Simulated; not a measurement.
# Cu4Ge2H4, PBE with spin-orbit coupling: a self-consistent calculation at fixed positions

Program: an electronic-structure code (development build), plane waves with its own PAW datasets. The cell is a known structure type with other elements put in, then strained and with its atoms displaced. It was generated, and needn't be a real material.

## Input

Lengths are in Å, energies in eV and positions fractional. Keys for the starting density, mixing and convergence are left out.

```yaml
crystal:
  lattice:
    - [-4.140702, 0.006412, 2.275833]
    - [0.00923, -0.010992, 4.568285]
    - [-0.013605, 6.314678, 2.269002]
  atoms:
    - { symbol: Cu, position: [0.808889, 0.568207, 0.261498] }
    - { symbol: Cu, position: [0.163495, 0.633973, 0.752165] }
    - { symbol: Cu, position: [0.681246, 0.642228, 0.742645] }
    - { symbol: Cu, position: [0.315754, 0.071056, 0.23445] }
    - { symbol: Ge, position: [0.003379, 0.337976, 0.003089] }
    - { symbol: Ge, position: [0.49193, 0.614327, 0.507224] }
    - { symbol: H, position: [0.824598, 0.008645, 0.408239] }
    - { symbol: H, position: [0.160712, 0.207136, 0.593129] }
    - { symbol: H, position: [0.659368, 0.056514, 0.911276] }
    - { symbol: H, position: [0.339838, 0.63951, 0.107256] }
kpoints:
  mp_grid: { grid: [4, 5, 3], shift: [0.5, 0.5, 0.0] }
magnetization:
  noncollinear: true
  spin_orbit: true
scf:
  occupations: { method: cold, width: 0.0247 }
hamiltonian:
  pseudopotentials: { kind: paw_fr }
  xc: pbe
basis:
  ecutwfc: 420
```

## Result

- Free energy: -35142.7318 eV per cell, -3514.2732 eV per atom (its zero depends on the PAW datasets)
- Energy extrapolated to zero smearing: -35142.7316 eV per cell
- Valence electrons: 108
- k-points at the start of the run: 30
- Spin: spinor wavefunctions, with every site's spin moment under 0.01 μB

Electrons near each atom are the smooth valence density's integral over a sphere (radii in Å: Cu 1.40, Ge 1.40, H 0.66). The spheres may overlap, only waves up to 11 Å⁻¹ are summed, and the values aren't ionic charges.

| Atom | Electrons |
|---|---|
| Cu 1 | 19.03 |
| Cu 2 | 19.16 |
| Cu 3 | 19.15 |
| Cu 4 | 19.17 |
| Ge 5 | 13.96 |
| Ge 6 | 14.05 |
| H 7 | 0.49 |
| H 8 | 0.49 |
| H 9 | 0.49 |
| H 10 | 0.49 |

Long-wave Fourier components of the smooth valence density, as its integral over the cell times exp(-iG·r), in electrons:

| h k l | d, Å | Re | Im |
|---|---|---|---|
| 0 0 1 | 6.320 | -0.16 | 0.36 |
| 1 0 0 | 4.145 | 0.89 | 0.34 |
| 0 1 0 | 3.828 | -33.5 | 21.5 |
| 0 1 1 | 3.813 | -19.5 | -37.4 |
| 1 1 0 | 3.810 | -22.8 | -35.5 |
| 1 1 1 | 3.807 | -35.8 | 19.3 |
| 1 0 1 | 3.475 | 18.4 | -1.43 |
| 1 0 -1 | 3.457 | 19.4 | -4.47 |
| 0 0 2 | 3.160 | -38.2 | -3.07 |
| 0 1 -1 | 2.914 | 25.9 | 3.40 |
| 1 1 -1 | 2.901 | 7.74 | -19.3 |
| 1 1 2 | 2.897 | 20.9 | 5.56 |
| 0 1 2 | 2.894 | 6.27 | -25.2 |
| 1 0 2 | 2.520 | -5.44 | 1.38 |

This state isn't known to be the ground state.
